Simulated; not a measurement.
# F14Pd2, r2SCAN: a self-consistent calculation at fixed positions

Program: an electronic-structure code (development build), plane waves with its own PAW datasets. The cell is a known structure type with other elements put in, at an estimated volume. It was generated, and needn't be a real material.

## Input

Lengths are in Å, energies in eV and positions fractional. Keys for the starting density, mixing and convergence are left out.

```yaml
crystal:
  lattice:
    - [-7.889028, 0.0, 0.0]
    - [0.0, -4.003185, 2.771089]
    - [0.0, 4.003185, 2.771089]
  atoms:
    - { symbol: F, position: [0.93, 0.1645, 0.3373] }
    - { symbol: F, position: [0.07, 0.3373, 0.1645] }
    - { symbol: F, position: [0.57, 0.6645, 0.8373] }
    - { symbol: F, position: [0.43, 0.8373, 0.6645] }
    - { symbol: Pd, position: [0.0, 0.0, 0.0] }
    - { symbol: Pd, position: [0.5, 0.5, 0.5] }
    - { symbol: F, position: [0.1661, 0.9164, 0.1594] }
    - { symbol: F, position: [0.8339, 0.1594, 0.9164] }
    - { symbol: F, position: [0.3339, 0.4164, 0.6594] }
    - { symbol: F, position: [0.6661, 0.6594, 0.4164] }
    - { symbol: F, position: [0.0, 0.296, 0.296] }
    - { symbol: F, position: [0.5, 0.796, 0.796] }
    - { symbol: F, position: [0.8831, 0.9365, 0.2613] }
    - { symbol: F, position: [0.1169, 0.2613, 0.9365] }
    - { symbol: F, position: [0.6169, 0.4365, 0.7613] }
    - { symbol: F, position: [0.3831, 0.7613, 0.4365] }
kpoints:
  mp_grid: { grid: [3, 4, 4], shift: [0.5, 0.0, 0.0] }
magnetization:
  spin_polarized: false
scf:
  occupations: { method: fermi_dirac }
  lower_state_search: "off"
hamiltonian:
  pseudopotentials: { kind: paw }
  xc: r2scan
basis:
  ecutwfc: 500
```

## Result

- Free energy: -25087.0639 eV per cell, -1567.9415 eV per atom (its zero depends on the PAW datasets)
- Energy extrapolated to zero smearing: -25086.9403 eV per cell
- Valence electrons: 134
- k-points at the start of the run: 14
- Spin: not polarised

Electrons near each atom are the smooth valence density's integral over a sphere (radii in Å: F 0.96, Pd 1.40). The spheres may overlap, only waves up to 11 Å⁻¹ are summed, and the values aren't ionic charges.

| Atom | Electrons |
|---|---|
| F 1 | 10.69 |
| F 2 | 10.69 |
| F 3 | 10.69 |
| F 4 | 10.69 |
| Pd 5 | 23.92 |
| Pd 6 | 23.92 |
| F 7 | 7.03 |
| F 8 | 7.03 |
| F 9 | 7.03 |
| F 10 | 7.03 |
| F 11 | 11.81 |
| F 12 | 11.81 |
| F 13 | 8.15 |
| F 14 | 8.15 |
| F 15 | 8.15 |
| F 16 | 8.15 |

Long-wave Fourier components of the smooth valence density, as its integral over the cell times exp(-iG·r), in electrons:

| h k l | d, Å | Re | Im |
|---|---|---|---|
| 0 1 -1 | 4.003 | 39.8 | 0.00 |
| 1 0 1 | 3.946 | 40.3 | -36.0 |
| 1 0 -1 | 3.946 | 40.3 | 36.0 |
| 1 1 0 | 3.946 | 40.3 | -36.0 |
| 1 -1 0 | 3.946 | 40.3 | 36.0 |
| 2 0 0 | 3.945 | 43.6 | 0.00 |
| 1 1 -1 | 3.570 | -1.72 | 0.00 |
| 1 -1 1 | 3.570 | 1.72 | 0.00 |
| 2 0 1 | 2.982 | 2.00 | -15.6 |
| 2 0 -1 | 2.982 | -2.00 | -15.6 |
| 2 1 0 | 2.982 | -2.00 | 15.6 |
| 2 -1 0 | 2.982 | 2.00 | 15.6 |
| 2 1 -1 | 2.810 | 36.6 | 0.00 |
| 2 -1 1 | 2.810 | 36.6 | 0.00 |

This state isn't known to be the ground state.
